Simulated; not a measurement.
# Cs2Pt6Se4, PBE with spin-orbit coupling: a self-consistent calculation at fixed positions

Program: an electronic-structure code (development build), plane waves with its own PAW datasets. The cell is a known structure type with other elements put in, at an estimated volume. It was generated, and needn't be a real material.

## Input

Lengths are in Å, energies in eV and positions fractional. Keys for the starting density, mixing and convergence are left out.

```yaml
crystal:
  lattice:
    - [0.0, 4.370847, 0.0]
    - [8.238765, -2.185423, 0.0]
    - [3.442152, 0.0, -8.265172]
  atoms:
    - { symbol: Cs, position: [0.1369, 0.2738, 0.9542] }
    - { symbol: Cs, position: [0.8631, 0.7262, 0.0458] }
    - { symbol: Pt, position: [0.5903, 0.1806, 0.3615] }
    - { symbol: Pt, position: [0.4097, 0.8194, 0.6385] }
    - { symbol: Se, position: [0.522, 0.044, 0.7704] }
    - { symbol: Se, position: [0.478, 0.956, 0.2296] }
    - { symbol: Pt, position: [0.0566, 0.1132, 0.6005] }
    - { symbol: Pt, position: [0.9434, 0.8868, 0.3995] }
    - { symbol: Se, position: [0.1945, 0.389, 0.3152] }
    - { symbol: Se, position: [0.8055, 0.611, 0.6848] }
    - { symbol: Pt, position: [0.6891, 0.3782, 0.5585] }
    - { symbol: Pt, position: [0.3109, 0.6218, 0.4415] }
kpoints:
  mp_grid: { grid: [4, 3, 2], shift: [0.5, 0.0, 0.0] }
magnetization:
  noncollinear: true
  spin_orbit: true
scf:
  occupations: { method: fermi_dirac }
hamiltonian:
  pseudopotentials: { kind: paw_fr }
  xc: pbe
basis:
  ecutwfc: 420
```

## Result

- Free energy: -108575.3021 eV per cell, -9047.9418 eV per atom (its zero depends on the PAW datasets)
- Energy extrapolated to zero smearing: -108575.1528 eV per cell
- Valence electrons: 190
- k-points at the start of the run: 12
- Spin: spinor wavefunctions, with every site's spin moment under 0.01 μB

Electrons near each atom are the smooth valence density's integral over a sphere (radii in Å: Cs 1.40, Pt 1.40, Se 1.40). The spheres may overlap, only waves up to 11 Å⁻¹ are summed, and the values aren't ionic charges.

| Atom | Electrons |
|---|---|
| Cs 1 | 6.71 |
| Cs 2 | 6.71 |
| Pt 3 | 16.82 |
| Pt 4 | 16.82 |
| Se 5 | 15.06 |
| Se 6 | 15.06 |
| Pt 7 | 16.82 |
| Pt 8 | 16.82 |
| Se 9 | 14.96 |
| Se 10 | 14.96 |
| Pt 11 | 16.81 |
| Pt 12 | 16.81 |

Long-wave Fourier components of the smooth valence density, as its integral over the cell times exp(-iG·r), in electrons:

| h k l | d, Å | Re | Im |
|---|---|---|---|
| 0 0 1 | 8.265 | -73.6 | 0.00 |
| 0 1 0 | 7.606 | 18.8 | 0.00 |
| 0 1 1 | 7.126 | -3.55 | 0.00 |
| 0 1 -1 | 4.759 | 11.0 | 0.00 |
| 0 1 2 | 4.412 | -8.38 | 0.00 |
| 1 -1 0 | 4.201 | -17.9 | 0.00 |
| 1 0 0 | 4.201 | -17.9 | 0.00 |
| 0 0 2 | 4.133 | -10.6 | 0.00 |
| 0 2 1 | 4.106 | 24.8 | 0.00 |
| 1 -1 -1 | 3.917 | -12.8 | 0.00 |
| 1 0 1 | 3.917 | -12.8 | 0.00 |
| 0 2 0 | 3.803 | 5.11 | 0.00 |
| 1 0 -1 | 3.594 | 17.1 | 0.00 |
| 1 -1 1 | 3.594 | 17.1 | 0.00 |

This state isn't known to be the ground state.
